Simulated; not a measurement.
# ScRh3, a composed functional: a self-consistent calculation at fixed positions

Program: an electronic-structure code (development build), plane waves with its own PAW datasets. The cell is strained, with displaced atoms. It was generated, and needn't be a real material.

## Input

Lengths are in Å, energies in eV and positions fractional. Keys for the starting density, mixing and convergence are left out.

```yaml
crystal:
  lattice:
    - [3.814835, 0.009712, -0.03175]
    - [0.009712, 3.852731, 0.08734]
    - [-0.03175, 0.08734, 4.043854]
  atoms:
    - { symbol: Sc, position: [0.988788, 0.966544, 0.941741] }
    - { symbol: Rh, position: [0.003167, 0.470153, 0.552837] }
    - { symbol: Rh, position: [0.477496, 0.00267, 0.487316] }
    - { symbol: Rh, position: [0.485529, 0.506267, 0.007052] }
kpoints:
  mp_grid: { grid: [5, 5, 5], shift: [0.5, 0.5, 0.0] }
magnetization:
  spin_polarized: false
scf:
  occupations: { method: fermi_dirac }
  lower_state_search: "off"
hamiltonian:
  pseudopotentials: { kind: paw }
  xc:
    exchange: { pbe: { weight: 1.0, kappa: 0.57, mu: 0.1449 } }
    correlation: pbesol
basis:
  ecutwfc: 420
```

## Result

- Free energy: -21176.2252 eV per cell, -5294.0563 eV per atom (its zero depends on the PAW datasets)
- Energy extrapolated to zero smearing: -21176.1654 eV per cell
- Valence electrons: 62
- k-points at the start of the run: 63
- Spin: not polarised

Electrons near each atom are the smooth valence density's integral over a sphere (radii in Å: Sc 1.40, Rh 1.40). The spheres may overlap, only waves up to 11 Å⁻¹ are summed, and the values aren't ionic charges.

| Atom | Electrons |
|---|---|
| Sc 1 | 10.12 |
| Rh 2 | 16.47 |
| Rh 3 | 16.39 |
| Rh 4 | 16.40 |

Long-wave Fourier components of the smooth valence density, as the integral over the cell of the density times exp(-iG·r), in electrons:

| h k l | d, Å | Re | Im |
|---|---|---|---|
| 0 0 1 | 4.040 | -4.92 | 5.51 |
| 0 1 0 | 3.850 | -4.98 | -0.47 |
| 1 0 0 | 3.814 | -4.87 | -2.65 |
| 0 1 1 | 2.851 | -5.20 | 2.09 |
| 1 0 -1 | 2.797 | -3.79 | -5.61 |
| 1 0 1 | 2.751 | -4.20 | 7.65 |
| 0 1 -1 | 2.728 | -5.31 | 4.87 |
| 1 1 0 | 2.717 | -4.00 | -0.74 |
| 1 -1 0 | 2.702 | -3.77 | 0.94 |
| 1 -1 -1 | 2.292 | 28.1 | 0.70 |
| 1 1 1 | 2.276 | 27.5 | 3.25 |
| 1 1 -1 | 2.235 | 27.0 | 4.43 |
| 1 -1 1 | 2.203 | 26.0 | -0.44 |
| 0 0 2 | 2.020 | 21.8 | -0.94 |

This state isn't known to be the ground state.
